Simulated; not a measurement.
# Lu2AlN2, r2SCAN: a self-consistent calculation at fixed positions

Program: an electronic-structure code (development build), plane waves with its own PAW datasets. The cell is a known structure type with other elements put in, at an estimated volume. It was generated, and needn't be a real material.

## Input

Lengths are in Å, energies in eV and positions fractional. Keys for the starting density, mixing and convergence are left out.

```yaml
crystal:
  lattice:
    - [0.0, 3.690717, 0.0]
    - [3.690717, 0.0, 0.0]
    - [1.845358, 1.845358, -5.866165]
  atoms:
    - { symbol: Lu, position: [0.344, 0.344, 0.312] }
    - { symbol: Lu, position: [0.656, 0.656, 0.688] }
    - { symbol: Al, position: [0.0, 0.0, 0.0] }
    - { symbol: "N", position: [0.25, 0.75, 0.5] }
    - { symbol: "N", position: [0.75, 0.25, 0.5] }
kpoints:
  mp_grid: { grid: [5, 5, 3], shift: [0.0, 0.0, 0.5] }
magnetization:
  spin_polarized: false
scf:
  occupations: { method: fermi_dirac }
  lower_state_search: "off"
hamiltonian:
  pseudopotentials: { kind: paw }
  xc: r2scan
basis:
  ecutwfc: 500
```

## Result

- Free energy: -30800.5395 eV per cell, -6160.1079 eV per atom (its zero depends on the PAW datasets)
- Energy extrapolated to zero smearing: -30800.4895 eV per cell
- Valence electrons: 63
- k-points at the start of the run: 24
- Spin: not polarised

Electrons near each atom are the smooth valence density's integral over a sphere (radii in Å: Lu 1.40, Al 1.40, N 1.02). The spheres may overlap, only waves up to 11 Å⁻¹ are summed, and the values aren't ionic charges.

| Atom | Electrons |
|---|---|
| Lu 1 | 23.41 |
| Lu 2 | 23.41 |
| Al 3 | 1.81 |
| N 4 | 4.98 |
| N 5 | 4.98 |

Long-wave Fourier components of the smooth valence density, as its integral over the cell times exp(-iG·r), in electrons:

| h k l | d, Å | Re | Im |
|---|---|---|---|
| 0 0 1 | 5.866 | -24.3 | 0.00 |
| 0 1 0 | 3.521 | -20.1 | 0.00 |
| 0 1 1 | 3.521 | -20.1 | 0.00 |
| 1 0 0 | 3.521 | -20.1 | 0.00 |
| 1 0 1 | 3.521 | -20.1 | 0.00 |
| 0 0 2 | 2.933 | -16.7 | 0.00 |
| 0 1 2 | 2.684 | 31.8 | 0.00 |
| 1 0 2 | 2.684 | 31.8 | 0.00 |
| 0 1 -1 | 2.684 | 31.8 | 0.00 |
| 1 0 -1 | 2.684 | 31.8 | 0.00 |
| 1 1 1 | 2.610 | 25.4 | 0.00 |
| 1 -1 0 | 2.610 | 25.4 | 0.00 |
| 1 1 0 | 2.384 | -5.67 | 0.00 |
| 1 1 2 | 2.384 | -5.68 | 0.00 |

This state isn't known to be the ground state.
